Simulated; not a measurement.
# RbF3V, PBE +U: a self-consistent calculation at fixed positions

Program: an electronic-structure code (development build), plane waves with its own PAW datasets. The cell is strained, with displaced atoms. It was generated, and needn't be a real material.

## Input

Lengths are in Å, energies in eV and positions fractional. Keys for the starting density, mixing and convergence are left out.

```yaml
crystal:
  lattice:
    - [4.051884, 0.001152, -0.053849]
    - [0.001152, 4.177206, -0.031083]
    - [-0.053849, -0.031083, 4.095433]
  atoms:
    - { symbol: Rb, position: [0.009942, 0.996684, 0.970257] }
    - { symbol: F, position: [0.533254, 0.48135, 0.033308] }
    - { symbol: F, position: [0.015481, 0.504232, 0.564858] }
    - { symbol: F, position: [0.501382, 0.018724, 0.519781] }
    - { symbol: V, position: [0.484413, 0.473044, 0.499883] }
kpoints:
  mp_grid: { grid: [5, 4, 5], shift: [0.0, 0.5, 0.5] }
magnetization:
  spin_polarized: true
scf:
  occupations: { method: fermi_dirac }
hamiltonian:
  pseudopotentials: { kind: paw }
  xc: pbe
  hubbard:
    projectors: all-electron-ortho-atomic
    sites: [{ species: V, l: d, u_eff: 5.1 }]
basis:
  ecutwfc: 420
```

## Result

- Free energy: -8607.5207 eV per cell, -1721.5041 eV per atom (its zero depends on the PAW datasets)
- Energy extrapolated to zero smearing: -8607.5207 eV per cell
- Valence electrons: 43
- k-points at the start of the run: 50
- Spin: collinear
- Total spin moment of the cell: about 3.0 μB

Electrons near each atom are the smooth valence density's integral over a sphere (radii in Å: Rb 1.40, F 0.96, V 1.40). The spheres may overlap, only waves up to 11 Å⁻¹ are summed, and the values aren't ionic charges. The spin moments are the program's own, from other spheres that don't overlap.

| Atom | Electrons | Spin moment, μB |
|---|---|---|
| Rb 1 | 7.52 | 0.00 |
| F 2 | 6.78 | 0.02 |
| F 3 | 6.78 | 0.02 |
| F 4 | 6.78 | 0.02 |
| V 5 | 12.62 | 2.09 |

Eigenvalues of the Hubbard occupation matrices (spin up; spin down):

- V 5 3d: 0.11 0.11 0.99 1.00 1.00; 0.03 0.04 0.04 0.09 0.10

Long-wave Fourier components of the smooth valence density, as its integral over the cell times exp(-iG·r), in electrons:

| h k l | d, Å | Re | Im |
|---|---|---|---|
| 0 1 0 | 4.177 | -10.3 | -2.88 |
| 0 0 1 | 4.094 | -10.1 | 3.00 |
| 1 0 0 | 4.051 | -10.2 | -0.58 |
| 0 1 -1 | 2.946 | 6.61 | 0.96 |
| 1 0 -1 | 2.918 | 6.88 | -1.23 |
| 1 1 0 | 2.908 | 6.53 | 2.88 |
| 1 -1 0 | 2.908 | 6.51 | -2.88 |
| 0 1 1 | 2.902 | 6.23 | 1.75 |
| 1 0 1 | 2.842 | 7.60 | 5.37 |
| 1 1 -1 | 2.405 | 10.1 | -0.66 |
| 1 -1 -1 | 2.380 | 9.53 | 1.88 |
| 1 -1 1 | 2.361 | 8.77 | -3.88 |
| 1 1 1 | 2.339 | 9.09 | -6.39 |
| 0 2 0 | 2.088 | 20.2 | 1.88 |

This state isn't known to be the ground state.
